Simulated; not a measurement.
# Y2ClO4H4, r2SCAN: a self-consistent calculation at fixed positions

Program: an electronic-structure code (development build), plane waves with its own PAW datasets. The cell is a crystal's, with a point defect. It was generated, and needn't be a real material.

## Input

Lengths are in Å, energies in eV and positions fractional. Keys for the starting density, mixing and convergence are left out.

```yaml
crystal:
  lattice:
    - [6.371642, -0.02964, -0.04531]
    - [-0.017143, 3.719516, -0.047902]
    - [-1.941057, -0.075541, 6.403923]
  atoms:
    - { symbol: "Y", position: [0.277952, 0.248729, 0.122254] }
    - { symbol: "Y", position: [0.710466, 0.747196, 0.899587] }
    - { symbol: Cl, position: [0.760241, 0.247889, 0.568864] }
    - { symbol: O, position: [0.111538, 0.740883, 0.910849] }
    - { symbol: O, position: [0.88788, 0.249175, 0.075653] }
    - { symbol: H, position: [0.120957, 0.746256, 0.764314] }
    - { symbol: H, position: [0.858301, 0.253916, 0.231069] }
    - { symbol: O, position: [0.562083, 0.742381, 0.165082] }
    - { symbol: O, position: [0.442032, 0.235309, 0.830201] }
    - { symbol: H, position: [0.649844, 0.77462, 0.288021] }
    - { symbol: H, position: [0.340942, 0.220356, 0.703784] }
kpoints:
  mp_grid: { grid: [3, 5, 3], shift: [0.5, 0.5, 0.5] }
magnetization:
  spin_polarized: false
scf:
  occupations: { method: gaussian, width: 0.0936 }
  lower_state_search: "off"
hamiltonian:
  pseudopotentials: { kind: paw }
  xc: r2scan
basis:
  ecutwfc: 500
```

## Result

- Free energy: -11152.1725 eV per cell, -1013.8339 eV per atom (its zero depends on the PAW datasets)
- Energy extrapolated to zero smearing: -11152.1643 eV per cell
- Valence electrons: 57
- k-points at the start of the run: 23
- Spin: not polarised

Electrons near each atom are the smooth valence density's integral over a sphere (radii in Å: Y 1.40, Cl 1.28, O 0.95, H 0.66). The spheres may overlap, only waves up to 11 Å⁻¹ are summed, and the values aren't ionic charges.

| Atom | Electrons |
|---|---|
| Y 1 | 8.66 |
| Y 2 | 8.77 |
| Cl 3 | 6.23 |
| O 4 | 5.86 |
| O 5 | 5.81 |
| H 6 | 0.96 |
| H 7 | 0.74 |
| O 8 | 6.01 |
| O 9 | 5.95 |
| H 10 | 1.42 |
| H 11 | 1.25 |

Long-wave Fourier components of the smooth valence density, as its integral over the cell times exp(-iG·r), in electrons:

| h k l | d, Å | Re | Im |
|---|---|---|---|
| 0 0 1 | 6.388 | 23.3 | 2.16 |
| 1 0 0 | 6.084 | -4.98 | 5.98 |
| 1 0 -1 | 5.253 | 2.69 | -4.41 |
| 1 0 1 | 3.869 | -1.93 | -3.16 |
| 0 1 0 | 3.718 | 0.13 | -4.47 |
| 1 0 -2 | 3.254 | 7.38 | 4.47 |
| 0 1 -1 | 3.251 | 1.69 | 3.64 |
| 1 -1 0 | 3.196 | 3.97 | 0.40 |
| 0 0 2 | 3.194 | 2.60 | -2.91 |
| 0 1 1 | 3.178 | -2.10 | 4.28 |
| 1 1 0 | 3.150 | -4.89 | -0.72 |
| 2 0 -1 | 3.131 | -0.95 | -0.66 |
| 1 1 -1 | 3.046 | 2.96 | -2.22 |
| 2 0 0 | 3.042 | -5.39 | -0.50 |

This state isn't known to be the ground state.
